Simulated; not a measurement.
# Ge2YbPt2, HSE06: a self-consistent calculation at fixed positions

Program: an electronic-structure code (development build), plane waves with its own PAW datasets. The cell is a known structure type with other elements put in, then strained and with its atoms displaced. It was generated, and needn't be a real material.

## Input

Lengths are in Å, energies in eV and positions fractional. Keys for the starting density, mixing and convergence are left out.

```yaml
crystal:
  lattice:
    - [0.033251, 4.465649, 0.06999]
    - [4.14194, 0.033251, 0.016867]
    - [2.066699, 2.162738, -5.191385]
  atoms:
    - { symbol: Ge, position: [0.281703, 0.390681, 0.25197] }
    - { symbol: Ge, position: [0.643066, 0.687493, 0.708875] }
    - { symbol: Yb, position: [0.032553, 0.956633, 0.019459], spin: 1.0 }
    - { symbol: Pt, position: [0.707758, 0.259008, 0.42486] }
    - { symbol: Pt, position: [0.275068, 0.763723, 0.486165] }
kpoints:
  mp_grid: { grid: [3, 3, 2], shift: [0, 0, 0] }
magnetization:
  spin_polarized: true
scf:
  occupations: { method: fermi_dirac }
hamiltonian:
  pseudopotentials: { kind: paw }
  xc: hse06
basis:
  ecutwfc: 420
```

## Result

The hybrid ran on the mesh above. Its free energy and density were then corrected to a 4×5×4 mesh, by adding the change that a PBE run showed between the two meshes.

- Free energy: -47438.7408 eV per cell, -9487.7482 eV per atom (its zero depends on the PAW datasets)
- Valence electrons: 88
- k-points at the start of the run: 10
- Spin: collinear, with every site's spin moment under 0.01 μB

Electrons near each atom are the smooth valence density's integral over a sphere (radii in Å: Ge 1.40, Yb 1.40, Pt 1.40). The spheres may overlap, only waves up to 11 Å⁻¹ are summed, and the values aren't ionic charges.

| Atom | Electrons |
|---|---|
| Ge 1 | 13.46 |
| Ge 2 | 13.18 |
| Yb 3 | 22.14 |
| Pt 4 | 17.33 |
| Pt 5 | 17.26 |

Long-wave Fourier components of the smooth valence density, as its integral over the cell times exp(-iG·r), in electrons:

| h k l | d, Å | Re | Im |
|---|---|---|---|
| 0 0 1 | 5.233 | -11.2 | -11.2 |
| 1 0 0 | 4.154 | 3.91 | -6.48 |
| 1 0 1 | 4.059 | 10.6 | -9.28 |
| 0 1 0 | 3.861 | 5.72 | 8.20 |
| 0 1 1 | 3.841 | -2.36 | 3.59 |
| 1 1 1 | 3.059 | 15.3 | -4.11 |
| 1 -1 0 | 3.013 | 10.1 | -1.47 |
| 1 0 -1 | 2.792 | 33.7 | 0.58 |
| 1 0 2 | 2.707 | 15.3 | -7.65 |
| 0 1 -1 | 2.678 | 32.0 | -0.89 |
| 1 1 0 | 2.674 | 25.6 | 0.81 |
| 0 1 2 | 2.658 | 36.0 | 3.93 |
| 1 -1 -1 | 2.630 | 27.4 | -10.3 |
| 0 0 2 | 2.616 | 12.7 | 1.35 |

This state isn't known to be the ground state.
